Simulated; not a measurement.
# In4S4, a composed functional: a self-consistent calculation at fixed positions

Program: an electronic-structure code (development build), plane waves with its own PAW datasets. The cell is a known structure type with other elements put in, at an estimated volume, with no exact symmetry. It was generated, and needn't be a real material.

## Input

Lengths are in Å, energies in eV and positions fractional. Keys for the starting density, mixing and convergence are left out.

```yaml
crystal:
  lattice:
    - [4.5468239, 0.00299688, -0.05305656]
    - [0.00717962, 10.76839619, -0.47394847]
    - [-0.04706077, -0.17547003, 4.03114895]
  atoms:
    - { symbol: In, position: [0.126682, 0.125506, 0.26574] }
    - { symbol: In, position: [0.878233, 0.887567, 0.757097] }
    - { symbol: In, position: [0.638586, 0.376223, 0.749608] }
    - { symbol: In, position: [0.373973, 0.625588, 0.260471] }
    - { symbol: S, position: [0.500815, 0.857562, 0.25695] }
    - { symbol: S, position: [0.500653, 0.141378, 0.76796] }
    - { symbol: S, position: [0.990054, 0.654864, 0.747878] }
    - { symbol: S, position: [0.001084, 0.350084, 0.240674] }
kpoints:
  mp_grid: { grid: [4, 2, 5], shift: [0.5, 0.0, 0.5] }
magnetization:
  spin_polarized: false
scf:
  occupations: { method: fermi_dirac }
  lower_state_search: "off"
hamiltonian:
  pseudopotentials: { kind: paw }
  xc: { exchange: { b88: 0.32, rpw86: 0.68 }, correlation: pbe }
basis:
  ecutwfc: 420
```

## Result

- Free energy: -26201.2315 eV per cell, -3275.1539 eV per atom (its zero depends on the PAW datasets)
- Energy extrapolated to zero smearing: -26201.1711 eV per cell
- Valence electrons: 76
- k-points at the start of the run: 20
- Spin: not polarised

Electrons near each atom are the smooth valence density's integral over a sphere (radii in Å: In 1.40, S 1.32). The spheres may overlap, only waves up to 11 Å⁻¹ are summed, and the values aren't ionic charges.

| Atom | Electrons |
|---|---|
| In 1 | 11.37 |
| In 2 | 11.34 |
| In 3 | 11.34 |
| In 4 | 11.32 |
| S 5 | 5.26 |
| S 6 | 5.26 |
| S 7 | 5.25 |
| S 8 | 5.30 |

Long-wave Fourier components of the smooth valence density, as its integral over the cell times exp(-iG·r), in electrons:

| h k l | d, Å | Re | Im |
|---|---|---|---|
| 0 1 0 | 10.738 | 1.19 | -0.50 |
| 0 2 0 | 5.369 | -3.36 | -0.05 |
| 1 0 0 | 4.546 | 0.70 | 0.58 |
| 1 -1 0 | 4.186 | 8.82 | 0.35 |
| 1 1 0 | 4.186 | 9.96 | -0.94 |
| 0 0 1 | 4.019 | -0.64 | 0.04 |
| 0 1 -1 | 3.877 | -0.01 | -0.72 |
| 0 1 1 | 3.660 | 0.37 | 0.35 |
| 0 3 0 | 3.579 | 1.95 | 0.74 |
| 1 -2 0 | 3.470 | 24.0 | 0.35 |
| 1 2 0 | 3.469 | -23.9 | 1.67 |
| 0 2 -1 | 3.361 | 20.7 | 0.03 |
| 0 2 1 | 3.090 | -20.0 | 2.66 |
| 1 0 -1 | 3.046 | 22.1 | 0.50 |

This state isn't known to be the ground state.
